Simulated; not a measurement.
# O2NaMn, r2SCAN +U with spin-orbit coupling: a self-consistent calculation at fixed positions

Program: an electronic-structure code (development build), plane waves with its own PAW datasets. The cell is strained, with displaced atoms. It was generated, and needn't be a real material.

## Input

Lengths are in Å, energies in eV and positions fractional. Keys for the starting density, mixing and convergence are left out.

```yaml
crystal:
  lattice:
    - [-0.009016, 2.993849, -0.037583]
    - [2.851728, -1.505799, -0.01094]
    - [-0.524641, 1.568568, -5.483953]
  atoms:
    - { symbol: O, position: [0.272803, 0.707237, 0.203698] }
    - { symbol: O, position: [0.770185, 0.225952, 0.764223] }
    - { symbol: Na, position: [0.525733, 0.460903, 0.506414] }
    - { symbol: Mn, position: [0.040314, 0.010718, 0.994838], spin: 4.5, spin_axis: [-0.09159, 0.27384, -0.9574] }
kpoints:
  mp_grid: { grid: [7, 6, 4], shift: [0.0, 0.0, 0.0] }
magnetization:
  noncollinear: true
  spin_orbit: true
scf:
  occupations: { method: fermi_dirac }
hamiltonian:
  pseudopotentials: { kind: paw_fr }
  xc: r2scan
  hubbard:
    projectors: all-electron-ortho-atomic
    sites: [{ species: Mn, l: d, u: 2.25, j: 0.57 }]
basis:
  ecutwfc: 500
```

## Result

- Free energy: -6530.2794 eV per cell, -1632.5699 eV per atom (its zero depends on the PAW datasets)
- Energy extrapolated to zero smearing: -6530.2774 eV per cell
- Valence electrons: 36
- k-points at the start of the run: 168
- Spin: spinor wavefunctions
- Total spin moment of the cell: about (-0.4, 1.1, -3.8) μB

Electrons near each atom are the smooth valence density's integral over a sphere (radii in Å: O 0.95, Na 1.40, Mn 1.40). The spheres may overlap, only waves up to 11 Å⁻¹ are summed, and the values aren't ionic charges. The spin moments are the program's own, under a smooth weight round each atom that overlaps its neighbours', so an atom can show some of a neighbour's spin and they needn't add up to the total.

| Atom | Electrons | Spin moment (x, y, z), μB |
|---|---|---|
| O 1 | 5.64 | -0.02, 0.06, -0.21 |
| O 2 | 5.66 | -0.02, 0.05, -0.18 |
| Na 3 | 8.55 | 0.00, 0.00, 0.00 |
| Mn 4 | 14.22 | -0.34, 1.01, -3.54 |

Eigenvalues of the Hubbard occupation matrices (spin and orbital together):

- Mn 4 3d: 0.05 0.05 0.06 0.13 0.23 0.54 0.99 1.00 1.00 1.00

Long-wave Fourier components of the smooth valence density, as the integral over the cell of the density times exp(-iG·r), in electrons:

| h k l | d, Å | Re | Im |
|---|---|---|---|
| 0 0 1 | 5.469 | 7.10 | 0.97 |
| 0 1 0 | 2.837 | 3.00 | -2.35 |
| 0 0 2 | 2.735 | 8.30 | -1.47 |
| 1 -1 1 | 2.614 | 2.61 | 1.53 |
| 0 1 -1 | 2.610 | 7.28 | -0.04 |
| 1 0 0 | 2.579 | 2.76 | -1.30 |
| 1 0 1 | 2.559 | 7.21 | -3.01 |
| 1 -1 0 | 2.541 | 7.24 | -1.47 |
| 0 1 1 | 2.436 | 21.9 | 3.19 |
| 1 -1 2 | 2.211 | 19.8 | -4.62 |
| 1 0 -1 | 2.157 | 19.7 | -4.50 |
| 1 0 2 | 2.123 | 0.05 | -0.33 |
| 1 -1 -1 | 2.084 | 1.05 | 0.99 |
| 0 1 -2 | 2.057 | 0.54 | -2.79 |

This state isn't known to be the ground state.
